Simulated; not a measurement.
# Cd3Te3AgRb, r2SCAN: a self-consistent calculation at fixed positions

Program: an electronic-structure code (development build), plane waves with its own PAW datasets. The cell is a stack of two films. It was generated, and needn't be a real material.

## Input

Lengths are in Å, energies in eV and positions fractional. Keys for the starting density, mixing and convergence are left out.

```yaml
crystal:
  lattice:
    - [6.366515, -0.008629, -0.013868]
    - [-0.006102, 4.443928, 0.083793]
    - [-0.021575, 0.184359, 10.317323]
  atoms:
    - { symbol: Cd, position: [0.13006, 0.259092, 0.123107] }
    - { symbol: Cd, position: [0.659928, 0.794418, 0.369067] }
    - { symbol: Cd, position: [0.188473, 0.279544, 0.58916] }
    - { symbol: Te, position: [0.417575, 0.808251, 0.123535] }
    - { symbol: Te, position: [0.883899, 0.302947, 0.35796] }
    - { symbol: Te, position: [0.427986, 0.777847, 0.588401] }
    - { symbol: Ag, position: [0.366858, 0.80267, 0.904771] }
    - { symbol: Rb, position: [0.878576, 0.858262, 0.870478] }
kpoints:
  mp_grid: { grid: [3, 4, 2], shift: [0.0, 0.0, 0.0] }
magnetization:
  spin_polarized: false
scf:
  occupations: { method: fermi_dirac }
  lower_state_search: "off"
hamiltonian:
  pseudopotentials: { kind: paw }
  xc: r2scan
basis:
  ecutwfc: 500
```

## Result

- Free energy: -56670.9711 eV per cell, -7083.8714 eV per atom (its zero depends on the PAW datasets)
- Energy extrapolated to zero smearing: -56670.9069 eV per cell
- Valence electrons: 136
- k-points at the start of the run: 14
- Spin: not polarised

Electrons near each atom are the smooth valence density's integral over a sphere (radii in Å: Cd 1.40, Te 1.40, Ag 1.40, Rb 1.40). The spheres may overlap, only waves up to 11 Å⁻¹ are summed, and the values aren't ionic charges.

| Atom | Electrons |
|---|---|
| Cd 1 | 18.69 |
| Cd 2 | 18.85 |
| Cd 3 | 18.72 |
| Te 4 | 14.37 |
| Te 5 | 14.21 |
| Te 6 | 14.21 |
| Ag 7 | 18.20 |
| Rb 8 | 7.47 |

Long-wave Fourier components of the smooth valence density, as its integral over the cell times exp(-iG·r), in electrons:

| h k l | d, Å | Re | Im |
|---|---|---|---|
| 0 0 1 | 10.312 | -6.44 | -15.5 |
| 1 0 0 | 6.367 | -11.1 | -26.2 |
| 1 0 -1 | 5.427 | -20.3 | -11.1 |
| 1 0 1 | 5.407 | 18.5 | -24.4 |
| 0 0 2 | 5.156 | 15.5 | -5.93 |
| 0 1 0 | 4.442 | 11.9 | 14.5 |
| 0 1 1 | 4.135 | -0.89 | 13.6 |
| 0 1 -1 | 4.026 | 18.7 | 8.77 |
| 1 0 -2 | 4.015 | 42.1 | -14.1 |
| 1 0 2 | 3.999 | -56.1 | -17.7 |
| 1 -1 0 | 3.647 | 0.53 | 56.4 |
| 1 1 0 | 3.638 | -25.4 | -55.6 |
| 1 -1 -1 | 3.474 | -24.5 | -6.62 |
| 1 1 1 | 3.461 | 0.71 | 10.3 |

This state isn't known to be the ground state.
